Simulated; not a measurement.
# B2Pt6Na2, BLYP: a self-consistent calculation at fixed positions

Program: an electronic-structure code (development build), plane waves with its own PAW datasets. The cell matches entry 1511249 of the Crystallography Open Database, at 1.038 times its volume per atom.

## Input

Lengths are in Å, energies in eV and positions fractional. Keys for the starting density, mixing and convergence are left out.

```yaml
crystal:
  lattice:
    - [5.6168413, 0.0, 0.0]
    - [-2.80842065, 4.8643243, 0.0]
    - [0.0, 0.0, 5.57329989]
  atoms:
    - { symbol: B, position: [0.3333, 0.6667, 0.5] }
    - { symbol: B, position: [0.6666, 0.3333, 0.5] }
    - { symbol: Pt, position: [0.5, 0.0, 0.2422] }
    - { symbol: Pt, position: [0.5, 0.5, 0.2422] }
    - { symbol: Pt, position: [0.0, 0.5, 0.2422] }
    - { symbol: Pt, position: [0.0, 0.5, 0.7578] }
    - { symbol: Pt, position: [0.5, 0.5, 0.7578] }
    - { symbol: Pt, position: [0.5, 0.0, 0.7578] }
    - { symbol: Na, position: [0.0, 0.0, 0.0] }
    - { symbol: Na, position: [0.0, 0.0, 0.5] }
kpoints:
  mp_grid: { grid: [4, 4, 3], shift: [0.0, 0.0, 0.5] }
magnetization:
  spin_polarized: false
scf:
  occupations: { method: fermi_dirac }
hamiltonian:
  pseudopotentials: { kind: paw }
  xc: blyp
basis:
  ecutwfc: 420
```

## Result

- Free energy: -78590.6973 eV per cell, -7859.0697 eV per atom (its zero depends on the PAW datasets)
- Energy extrapolated to zero smearing: -78590.6313 eV per cell
- Valence electrons: 132
- k-points at the start of the run: 14
- Spin: not polarised

Electrons near each atom are the smooth valence density's integral over a sphere (radii in Å: B 1.15, Pt 1.40, Na 1.40). The spheres may overlap, only waves up to 11 Å⁻¹ are summed, and the values aren't ionic charges.

| Atom | Electrons |
|---|---|
| B 1 | 3.27 |
| B 2 | 3.27 |
| Pt 3 | 17.15 |
| Pt 4 | 17.15 |
| Pt 5 | 17.15 |
| Pt 6 | 17.15 |
| Pt 7 | 17.15 |
| Pt 8 | 17.15 |
| Na 9 | 8.40 |
| Na 10 | 8.37 |

Long-wave Fourier components of the smooth valence density, as its integral over the cell times exp(-iG·r), in electrons:

| h k l | d, Å | Re | Im |
|---|---|---|---|
| 0 0 1 | 5.573 | -0.18 | 0.00 |
| 1 0 0 | 4.864 | -16.0 | 0.00 |
| 1 -1 0 | 4.864 | -16.0 | 0.00 |
| 0 1 0 | 4.864 | -16.0 | 0.00 |
| 1 0 1 | 3.665 | 0.56 | 0.00 |
| 1 0 -1 | 3.665 | 0.56 | 0.00 |
| 1 -1 1 | 3.665 | 0.56 | 0.00 |
| 1 -1 -1 | 3.665 | 0.56 | 0.00 |
| 0 1 1 | 3.665 | 0.55 | 0.00 |
| 0 1 -1 | 3.665 | 0.55 | 0.00 |
| 2 -1 0 | 2.808 | -5.30 | 0.00 |
| 1 1 0 | 2.808 | -5.30 | 0.00 |
| 1 -2 0 | 2.808 | -5.30 | 0.00 |
| 0 0 2 | 2.787 | -44.8 | 0.00 |

This state isn't known to be the ground state.
